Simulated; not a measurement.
# CeIr2Ti2, r2SCAN with spin-orbit coupling: a self-consistent calculation at fixed positions

Program: an electronic-structure code (development build), plane waves with its own PAW datasets. The cell is a known structure type with other elements put in, then strained and with its atoms displaced. It was generated, and needn't be a real material.

## Input

Lengths are in Å, energies in eV and positions fractional. Keys for the starting density, mixing and convergence are left out.

```yaml
crystal:
  lattice:
    - [-0.011047, 4.014139, -0.020498]
    - [3.989072, -0.011047, 0.000917]
    - [1.987871, 2.027041, -4.984859]
  atoms:
    - { symbol: Ce, position: [0.005973, 0.007793, 0.000587], spin: 1, spin_axis: [0.34652, 0.35335, -0.86895] }
    - { symbol: Ir, position: [0.726319, 0.233939, 0.511826], spin: 1, spin_axis: [0.34652, 0.35335, -0.86895] }
    - { symbol: Ir, position: [0.253975, 0.747203, 0.503399], spin: 1, spin_axis: [0.34652, 0.35335, -0.86895] }
    - { symbol: Ti, position: [0.381277, 0.375764, 0.247187], spin: 1, spin_axis: [0.34652, 0.35335, -0.86895] }
    - { symbol: Ti, position: [0.618351, 0.618142, 0.755921], spin: 1, spin_axis: [0.34652, 0.35335, -0.86895] }
kpoints:
  mp_grid: { grid: [5, 5, 4], shift: [0.0, 0.0, 0.0] }
magnetization:
  noncollinear: true
  spin_orbit: true
scf:
  occupations: { method: fermi_dirac, width: 0.1416 }
hamiltonian:
  pseudopotentials: { kind: paw_fr }
  xc: r2scan
basis:
  ecutwfc: 500
```

## Result

- Free energy: -35430.5750 eV per cell, -7086.1150 eV per atom (its zero depends on the PAW datasets)
- Energy extrapolated to zero smearing: -35430.3789 eV per cell
- Valence electrons: 70
- k-points at the start of the run: 100
- Spin: spinor wavefunctions
- Total spin moment of the cell: about (0.6, 0.6, -1.4) μB

Electrons near each atom are the smooth valence density's integral over a sphere (radii in Å: Ce 1.40, Ir 1.40, Ti 1.40). The spheres may overlap, only waves up to 11 Å⁻¹ are summed, and the values aren't ionic charges. The spin moments are the program's own, under a smooth weight round each atom that overlaps its neighbours', so an atom can show some of a neighbour's spin and they needn't add up to the total.

| Atom | Electrons | Spin moment (x, y, z), μB |
|---|---|---|
| Ce 1 | 9.53 | 0.17, 0.17, -0.42 |
| Ir 2 | 16.58 | 0.01, 0.01, -0.03 |
| Ir 3 | 16.57 | 0.01, 0.01, -0.03 |
| Ti 4 | 11.92 | 0.11, 0.12, -0.28 |
| Ti 5 | 12.05 | 0.11, 0.11, -0.28 |

Long-wave Fourier components of the smooth valence density, as its integral over the cell times exp(-iG·r), in electrons:

| h k l | d, Å | Re | Im |
|---|---|---|---|
| 0 0 1 | 4.975 | -18.9 | 1.30 |
| 1 0 1 | 3.736 | -4.24 | -0.14 |
| 1 0 0 | 3.709 | -8.41 | -0.38 |
| 0 1 0 | 3.703 | -5.15 | -0.48 |
| 0 1 1 | 3.702 | -6.26 | -0.45 |
| 1 -1 0 | 2.837 | -0.82 | -0.26 |
| 1 1 1 | 2.822 | -0.71 | -1.60 |
| 1 0 2 | 2.570 | 11.7 | -0.30 |
| 0 1 -1 | 2.551 | 10.7 | -0.01 |
| 0 1 2 | 2.550 | 11.8 | -0.19 |
| 1 0 -1 | 2.544 | 13.5 | 0.20 |
| 0 0 2 | 2.487 | 6.67 | -1.31 |
| 1 -1 1 | 2.473 | 19.0 | -0.69 |
| 1 1 2 | 2.462 | 18.5 | 0.14 |

This state isn't known to be the ground state. An open f shell has many self-consistent states, and a run often ends in a higher one.
